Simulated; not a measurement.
# PdRb2I6, HSE06: a self-consistent calculation at fixed positions

Program: an electronic-structure code (development build), plane waves with its own PAW datasets. The cell is a known structure type with other elements put in, then strained and with its atoms displaced. It was generated, and needn't be a real material.

## Input

Lengths are in Å, energies in eV and positions fractional. Keys for the starting density, mixing and convergence are left out.

```yaml
crystal:
  lattice:
    - [-0.078569, 5.338743, 5.504031]
    - [5.434383, 0.016473, 5.40899]
    - [5.76651, 5.575829, -0.315655]
  atoms:
    - { symbol: Pd, position: [0.97217, 0.999436, 0.008168] }
    - { symbol: Rb, position: [0.251725, 0.267144, 0.232509] }
    - { symbol: Rb, position: [0.74958, 0.76648, 0.75025] }
    - { symbol: I, position: [0.746644, 0.234236, 0.273351] }
    - { symbol: I, position: [0.25696, 0.777637, 0.22293] }
    - { symbol: I, position: [0.253387, 0.748942, 0.755785] }
    - { symbol: I, position: [0.762047, 0.239326, 0.761377] }
    - { symbol: I, position: [0.226897, 0.248573, 0.762481] }
    - { symbol: I, position: [0.795178, 0.747061, 0.257966] }
kpoints:
  mp_grid: { grid: [2, 2, 2], shift: [0, 0, 0] }
magnetization:
  spin_polarized: false
scf:
  occupations: { method: fermi_dirac }
hamiltonian:
  pseudopotentials: { kind: paw }
  xc: hse06
basis:
  ecutwfc: 420
```

## Result

The hybrid ran on the mesh above. Its free energy and density were then corrected to a 3×3×3 mesh, by adding the change that a PBE run showed between the two meshes.

- Free energy: -58626.5677 eV per cell, -6514.0631 eV per atom (its zero depends on the PAW datasets)
- Valence electrons: 138
- k-points at the start of the run: 8
- Spin: not polarised

Electrons near each atom are the smooth valence density's integral over a sphere (radii in Å: Pd 1.40, Rb 1.40, I 1.40). The spheres may overlap, only waves up to 11 Å⁻¹ are summed, and the values aren't ionic charges.

| Atom | Electrons |
|---|---|
| Pd 1 | 17.37 |
| Rb 2 | 7.44 |
| Rb 3 | 7.44 |
| I 4 | 15.06 |
| I 5 | 15.08 |
| I 6 | 15.05 |
| I 7 | 15.15 |
| I 8 | 15.07 |
| I 9 | 15.17 |

Long-wave Fourier components of the smooth valence density, as its integral over the cell times exp(-iG·r), in electrons:

| h k l | d, Å | Re | Im |
|---|---|---|---|
| 0 0 1 | 6.764 | 19.6 | -0.47 |
| 1 0 0 | 6.388 | 22.0 | 2.26 |
| 1 1 1 | 6.280 | 21.9 | 1.26 |
| 0 1 0 | 6.256 | 20.8 | -0.07 |
| 0 1 1 | 5.624 | 30.6 | -0.49 |
| 1 1 0 | 5.600 | 30.6 | 4.15 |
| 1 0 1 | 5.442 | 29.5 | -4.78 |
| 1 0 -1 | 4.119 | 0.04 | -2.41 |
| 1 1 2 | 3.999 | -0.58 | 0.20 |
| 0 1 -1 | 3.978 | 0.17 | 3.04 |
| 1 2 1 | 3.834 | -0.18 | -0.56 |
| 2 1 1 | 3.832 | 1.70 | 9.63 |
| 1 -1 0 | 3.828 | -0.88 | 2.91 |
| 0 1 2 | 3.505 | 16.8 | -1.40 |

This state isn't known to be the ground state.
